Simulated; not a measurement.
# Sn2Hf2, PBE: a self-consistent calculation at fixed positions

Program: an electronic-structure code (development build), plane waves with its own PAW datasets. The cell is a known structure type with other elements put in, then strained and with its atoms displaced. It was generated, and needn't be a real material.

## Input

Lengths are in Å, energies in eV and positions fractional. Keys for the starting density, mixing and convergence are left out.

```yaml
crystal:
  lattice:
    - [-0.112183, 3.566416, 3.745176]
    - [3.695097, 0.078256, 3.554738]
    - [3.932886, 3.613767, -0.159533]
  atoms:
    - { symbol: Sn, position: [0.013825, 0.99939, 0.987475] }
    - { symbol: Sn, position: [0.247501, 0.261056, 0.236634] }
    - { symbol: Hf, position: [0.482351, 0.49926, 0.512399] }
    - { symbol: Hf, position: [0.74735, 0.762676, 0.744195] }
kpoints:
  mp_grid: { grid: [4, 5, 4], shift: [0.0, 0.0, 0.0] }
magnetization:
  spin_polarized: false
scf:
  occupations: { method: gaussian, width: 0.2599 }
  lower_state_search: "off"
hamiltonian:
  pseudopotentials: { kind: paw }
  xc: pbe
basis:
  ecutwfc: 420
```

## Result

- Free energy: -43490.0471 eV per cell, -10872.5118 eV per atom (its zero depends on the PAW datasets)
- Energy extrapolated to zero smearing: -43489.9501 eV per cell
- Valence electrons: 80
- k-points at the start of the run: 42
- Spin: not polarised

Electrons near each atom are the smooth valence density's integral over a sphere (radii in Å: Sn 1.40, Hf 1.40). The spheres may overlap, only waves up to 11 Å⁻¹ are summed, and the values aren't ionic charges.

| Atom | Electrons |
|---|---|
| Sn 1 | 12.21 |
| Sn 2 | 12.21 |
| Hf 3 | 23.83 |
| Hf 4 | 23.83 |

Long-wave Fourier components of the smooth valence density, as its integral over the cell times exp(-iG·r), in electrons:

| h k l | d, Å | Re | Im |
|---|---|---|---|
| 0 0 1 | 4.442 | -10.4 | 13.1 |
| 1 0 0 | 4.369 | -10.6 | 7.23 |
| 1 1 1 | 4.215 | -11.2 | -11.2 |
| 0 1 0 | 4.095 | -9.34 | 10.2 |
| 0 1 1 | 3.856 | -0.07 | 0.07 |
| 1 1 0 | 3.718 | -0.11 | 3.24 |
| 1 0 1 | 3.549 | 0.06 | -1.38 |
| 1 0 -1 | 2.809 | 48.1 | 1.01 |
| 1 1 2 | 2.658 | 46.2 | 0.88 |
| 2 1 1 | 2.581 | 44.9 | 1.83 |
| 1 -1 0 | 2.568 | 44.6 | 3.09 |
| 1 2 1 | 2.561 | 44.6 | -1.25 |
| 0 1 -1 | 2.554 | 44.4 | -2.09 |
| 0 1 2 | 2.382 | -8.70 | -4.87 |

This state isn't known to be the ground state.
